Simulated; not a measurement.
# Th2Mg4, r2SCANh: a self-consistent calculation at fixed positions

Program: an electronic-structure code (development build), plane waves with its own PAW datasets. The cell matches entry 2310956 of the Crystallography Open Database, at 0.983 times its volume per atom.

## Input

Lengths are in Å, energies in eV and positions fractional. Keys for the starting density, mixing and convergence are left out.

```yaml
crystal:
  lattice:
    - [0.0, 4.25995, 4.25995]
    - [4.25995, 0.0, 4.25995]
    - [4.25995, 4.25995, 0.0]
  atoms:
    - { symbol: Th, position: [0.0, 0.0, 0.0] }
    - { symbol: Th, position: [0.25, 0.25, 0.25] }
    - { symbol: Mg, position: [0.625, 0.625, 0.625] }
    - { symbol: Mg, position: [0.125, 0.625, 0.625] }
    - { symbol: Mg, position: [0.625, 0.625, 0.125] }
    - { symbol: Mg, position: [0.625, 0.125, 0.625] }
kpoints:
  mp_grid: { grid: [2, 2, 2], shift: [0, 0, 0] }
magnetization:
  spin_polarized: false
scf:
  occupations: { method: fermi_dirac }
hamiltonian:
  pseudopotentials: { kind: paw }
  xc: r2scanh
basis:
  ecutwfc: 500
```

## Result

The hybrid ran on the mesh above. Its free energy and density were then corrected to a 4×4×4 mesh, by adding the change that an r2SCAN run showed between the two meshes.

- Free energy: -34191.7996 eV per cell, -5698.6333 eV per atom (its zero depends on the PAW datasets)
- Valence electrons: 64
- k-points at the start of the run: 3
- Spin: not polarised

Electrons near each atom are the smooth valence density's integral over a sphere (radii in Å: Th 1.40, Mg 1.40). The spheres may overlap, only waves up to 11 Å⁻¹ are summed, and the values aren't ionic charges.

| Atom | Electrons |
|---|---|
| Th 1 | 8.44 |
| Th 2 | 8.44 |
| Mg 3 | 8.98 |
| Mg 4 | 8.98 |
| Mg 5 | 8.98 |
| Mg 6 | 8.98 |

Long-wave Fourier components of the smooth valence density, as its integral over the cell times exp(-iG·r), in electrons:

| h k l | d, Å | Re | Im |
|---|---|---|---|
| 0 0 1 | 4.919 | -4.57 | 4.57 |
| 0 1 0 | 4.919 | -4.57 | 4.57 |
| 1 0 0 | 4.919 | -4.57 | 4.57 |
| 1 1 1 | 4.919 | -4.57 | -4.57 |
| 1 2 1 | 3.012 | 7.31 | 0.00 |
| 2 1 1 | 3.012 | 7.31 | 0.00 |
| 0 1 -1 | 3.012 | 7.31 | 0.00 |
| 1 0 -1 | 3.012 | 7.31 | 0.00 |
| 1 1 2 | 3.012 | 7.31 | 0.00 |
| 1 -1 0 | 3.012 | 7.31 | 0.00 |
| 0 1 2 | 2.569 | 11.9 | 11.9 |
| 0 2 1 | 2.569 | 11.9 | 11.9 |
| 1 0 2 | 2.569 | 11.9 | 11.9 |
| 1 1 -1 | 2.569 | 11.9 | -11.9 |

This state isn't known to be the ground state.
